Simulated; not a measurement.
# Al8N9, PBE: a self-consistent calculation at fixed positions

Program: an electronic-structure code (development build), plane waves with its own PAW datasets. The cell is a slab in vacuum. It was generated, and needn't be a real material.

## Input

Lengths are in Å, energies in eV and positions fractional. Keys for the starting density, mixing and convergence are left out.

```yaml
crystal:
  lattice:
    - [9.51343891, 0.0, 0.0]
    - [-4.75671946, 8.23887978, 0.0]
    - [0.0, 0.0, 12.0]
  atoms:
    - { symbol: Al, position: [0.0, 0.333333333, 0.5] }
    - { symbol: Al, position: [0.0, 0.666666667, 0.5] }
    - { symbol: Al, position: [0.333333333, 0.0, 0.5] }
    - { symbol: Al, position: [0.333333333, 0.333333333, 0.5] }
    - { symbol: Al, position: [0.333333333, 0.666666667, 0.5] }
    - { symbol: Al, position: [0.666666667, 0.0, 0.5] }
    - { symbol: Al, position: [0.666666667, 0.333333333, 0.5] }
    - { symbol: Al, position: [0.666666667, 0.666666667, 0.5] }
    - { symbol: "N", position: [0.111111111, 0.222222222, 0.5], spin: 1.0 }
    - { symbol: "N", position: [0.111111111, 0.555555556, 0.5] }
    - { symbol: "N", position: [0.111111111, 0.888888889, 0.5], spin: 1.0 }
    - { symbol: "N", position: [0.444444444, 0.222222222, 0.5] }
    - { symbol: "N", position: [0.444444444, 0.555555556, 0.5] }
    - { symbol: "N", position: [0.444444444, 0.888888889, 0.5] }
    - { symbol: "N", position: [0.777777778, 0.222222222, 0.5] }
    - { symbol: "N", position: [0.777777778, 0.555555556, 0.5] }
    - { symbol: "N", position: [0.777777778, 0.888888889, 0.5], spin: 1.0 }
kpoints:
  mp_grid: { grid: [3, 3, 1], shift: [0.0, 0.0, 0.0] }
magnetization:
  spin_polarized: true
scf:
  occupations: { method: fermi_dirac }
hamiltonian:
  pseudopotentials: { kind: paw }
  xc: pbe
basis:
  ecutwfc: 420
```

## Result

- Free energy: -7761.5450 eV per cell, -456.5615 eV per atom (its zero depends on the PAW datasets)
- Energy extrapolated to zero smearing: -7761.4385 eV per cell
- Valence electrons: 69
- k-points at the start of the run: 3
- Spin: collinear
- Total spin moment of the cell: about 3.0 μB

Electrons near each atom are the smooth valence density's integral over a sphere (radii in Å: Al 1.40, N 1.02). The spheres may overlap, only waves up to 11 Å⁻¹ are summed, and the values aren't ionic charges. The spin moments are the program's own, from other spheres that don't overlap.

| Atom | Electrons | Spin moment, μB |
|---|---|---|
| Al 1 | 3.18 | 0.00 |
| Al 2 | 3.18 | 0.00 |
| Al 3 | 3.18 | 0.00 |
| Al 4 | 3.18 | 0.00 |
| Al 5 | 3.19 | 0.00 |
| Al 6 | 3.18 | 0.00 |
| Al 7 | 3.20 | 0.00 |
| Al 8 | 3.18 | 0.00 |
| N 9 | 4.72 | 0.59 |
| N 10 | 5.05 | 0.06 |
| N 11 | 4.72 | 0.59 |
| N 12 | 5.06 | 0.02 |
| N 13 | 5.05 | 0.06 |
| N 14 | 5.05 | 0.06 |
| N 15 | 5.06 | 0.02 |
| N 16 | 5.06 | 0.02 |
| N 17 | 4.72 | 0.59 |

Long-wave Fourier components of the smooth valence density, as its integral over the cell times exp(-iG·r), in electrons:

| h k l | d, Å | Re | Im |
|---|---|---|---|
| 0 0 1 | 12.000 | -65.8 | 0.00 |
| 1 0 0 | 8.239 | -2.19 | 0.04 |
| 0 1 0 | 8.239 | -2.19 | -0.04 |
| 1 -1 0 | 8.239 | -2.19 | -0.04 |
| 1 0 1 | 6.792 | 2.03 | -0.04 |
| 1 0 -1 | 6.792 | 2.03 | -0.04 |
| 0 1 1 | 6.792 | 2.03 | 0.04 |
| 0 1 -1 | 6.792 | 2.03 | 0.04 |
| 1 -1 1 | 6.792 | 2.03 | 0.04 |
| 1 -1 -1 | 6.792 | 2.03 | 0.04 |
| 0 0 2 | 6.000 | 57.4 | 0.00 |
| 0 1 2 | 4.850 | -1.64 | -0.04 |
| 0 1 -2 | 4.850 | -1.64 | -0.04 |
| 1 0 2 | 4.850 | -1.64 | 0.04 |

This state isn't known to be the ground state.
